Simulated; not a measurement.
# Nd2Rh4, PBE: a self-consistent calculation at fixed positions

Program: an electronic-structure code (development build), plane waves with its own PAW datasets. The cell matches entry 2310888 of the Crystallography Open Database, at 0.983 times its volume per atom.

## Input

Lengths are in Å, energies in eV and positions fractional. Keys for the starting density, mixing and convergence are left out.

```yaml
crystal:
  lattice:
    - [0.0, 3.760511, 3.760511]
    - [3.760511, 0.0, 3.760511]
    - [3.760511, 3.760511, 0.0]
  atoms:
    - { symbol: Nd, position: [0.0, 0.0, 0.0] }
    - { symbol: Nd, position: [0.25, 0.25, 0.25] }
    - { symbol: Rh, position: [0.625, 0.625, 0.625] }
    - { symbol: Rh, position: [0.125, 0.625, 0.625] }
    - { symbol: Rh, position: [0.625, 0.625, 0.125] }
    - { symbol: Rh, position: [0.625, 0.125, 0.625] }
kpoints:
  mp_grid: { grid: [4, 4, 4], shift: [0.0, 0.0, 0.0] }
magnetization:
  spin_polarized: false
scf:
  occupations: { method: fermi_dirac }
  lower_state_search: "off"
hamiltonian:
  pseudopotentials: { kind: paw }
  xc: pbe
basis:
  ecutwfc: 420
```

## Result

- Free energy: -40274.8041 eV per cell, -6712.4673 eV per atom (its zero depends on the PAW datasets)
- Energy extrapolated to zero smearing: -40274.3194 eV per cell
- Valence electrons: 96
- k-points at the start of the run: 8
- Spin: not polarised

Electrons near each atom are the smooth valence density's integral over a sphere (radii in Å: Nd 1.40, Rh 1.40). The spheres may overlap, only waves up to 11 Å⁻¹ are summed, and the values aren't ionic charges.

| Atom | Electrons |
|---|---|
| Nd 1 | 11.68 |
| Nd 2 | 11.68 |
| Rh 3 | 16.40 |
| Rh 4 | 16.40 |
| Rh 5 | 16.40 |
| Rh 6 | 16.40 |

Long-wave Fourier components of the smooth valence density, as the integral over the cell of the density times exp(-iG·r), in electrons:

| h k l | d, Å | Re | Im |
|---|---|---|---|
| 0 0 1 | 4.342 | -9.69 | 9.69 |
| 0 1 0 | 4.342 | -9.69 | 9.69 |
| 1 0 0 | 4.342 | -9.69 | 9.69 |
| 1 1 1 | 4.342 | -9.69 | -9.69 |
| 0 1 -1 | 2.659 | 10.9 | 0.00 |
| 1 0 -1 | 2.659 | 10.9 | 0.00 |
| 1 1 2 | 2.659 | 10.9 | 0.00 |
| 1 2 1 | 2.659 | 10.9 | 0.00 |
| 1 -1 0 | 2.659 | 10.9 | 0.00 |
| 2 1 1 | 2.659 | 10.9 | 0.00 |
| 0 1 2 | 2.268 | 15.4 | 15.4 |
| 0 2 1 | 2.268 | 15.4 | 15.4 |
| 1 0 2 | 2.268 | 15.4 | 15.4 |
| 1 2 0 | 2.268 | 15.4 | 15.4 |

This state isn't known to be the ground state. Spin polarisation was switched off, and a magnetic state may lie much lower.
